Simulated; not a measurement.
# Be4Sn8, PBEsol: a self-consistent calculation at fixed positions

Program: an electronic-structure code (development build), plane waves with its own PAW datasets. The cell is a known structure type with other elements put in, at an estimated volume, with no exact symmetry. It was generated, and needn't be a real material.

## Input

Lengths are in Å, energies in eV and positions fractional. Keys for the starting density, mixing and convergence are left out.

```yaml
crystal:
  lattice:
    - [-0.06308315, 5.31552858, -0.00062]
    - [0.07938682, -2.65882017, 9.46123619]
    - [4.51154489, 2.60293811, 0.02411193]
  atoms:
    - { symbol: Be, position: [0.117763, 0.216216, 0.99482] }
    - { symbol: Be, position: [0.858649, 0.769389, 0.004136] }
    - { symbol: Be, position: [0.110157, 0.237077, 0.515358] }
    - { symbol: Be, position: [0.407892, 0.721424, 0.50362] }
    - { symbol: Sn, position: [0.35689, 0.824609, 0.040707] }
    - { symbol: Sn, position: [0.636167, 0.184156, 0.952748] }
    - { symbol: Sn, position: [0.857491, 0.662341, 0.488536] }
    - { symbol: Sn, position: [0.677461, 0.329586, 0.542771] }
    - { symbol: Sn, position: [0.791802, 0.984888, 0.327403] }
    - { symbol: Sn, position: [0.136027, 0.999942, 0.736843] }
    - { symbol: Sn, position: [0.481583, 0.485592, 0.154114] }
    - { symbol: Sn, position: [0.063289, 0.501663, 0.855384] }
kpoints:
  mp_grid: { grid: [4, 2, 4], shift: [0.5, 0.0, 0.5] }
magnetization:
  spin_polarized: false
scf:
  occupations: { method: fermi_dirac }
  lower_state_search: "off"
hamiltonian:
  pseudopotentials: { kind: paw }
  xc: pbesol
basis:
  ecutwfc: 420
```

## Result

- Free energy: -47953.7860 eV per cell, -3996.1488 eV per atom (its zero depends on the PAW datasets)
- Energy extrapolated to zero smearing: -47953.6972 eV per cell
- Valence electrons: 120
- k-points at the start of the run: 16
- Spin: not polarised

Electrons near each atom are the smooth valence density's integral over a sphere (radii in Å: Be 1.31, Sn 1.40). The spheres may overlap, only waves up to 11 Å⁻¹ are summed, and the values aren't ionic charges.

| Atom | Electrons |
|---|---|
| Be 1 | 1.81 |
| Be 2 | 1.82 |
| Be 3 | 1.72 |
| Be 4 | 1.70 |
| Sn 5 | 12.30 |
| Sn 6 | 12.43 |
| Sn 7 | 12.32 |
| Sn 8 | 12.36 |
| Sn 9 | 12.35 |
| Sn 10 | 12.42 |
| Sn 11 | 12.33 |
| Sn 12 | 12.33 |

Long-wave Fourier components of the smooth valence density, as its integral over the cell times exp(-iG·r), in electrons:

| h k l | d, Å | Re | Im |
|---|---|---|---|
| 0 1 0 | 9.460 | -1.53 | -0.44 |
| 0 2 0 | 4.730 | 14.1 | 3.18 |
| 0 0 1 | 4.542 | 6.39 | 3.49 |
| 1 -1 0 | 4.508 | -9.40 | -11.6 |
| 1 0 0 | 4.497 | -1.16 | 13.3 |
| 1 0 1 | 4.420 | -2.32 | -4.82 |
| 1 -1 1 | 4.410 | -1.51 | -0.71 |
| 0 1 1 | 4.111 | 9.42 | -0.40 |
| 0 1 -1 | 4.078 | -6.86 | -1.69 |
| 1 -2 0 | 3.745 | 5.96 | -0.14 |
| 1 1 0 | 3.726 | 15.7 | 7.21 |
| 1 1 1 | 3.694 | 15.2 | -6.46 |
| 1 -2 1 | 3.676 | 16.7 | 13.7 |
| 0 2 1 | 3.293 | 7.47 | 0.99 |

This state isn't known to be the ground state.
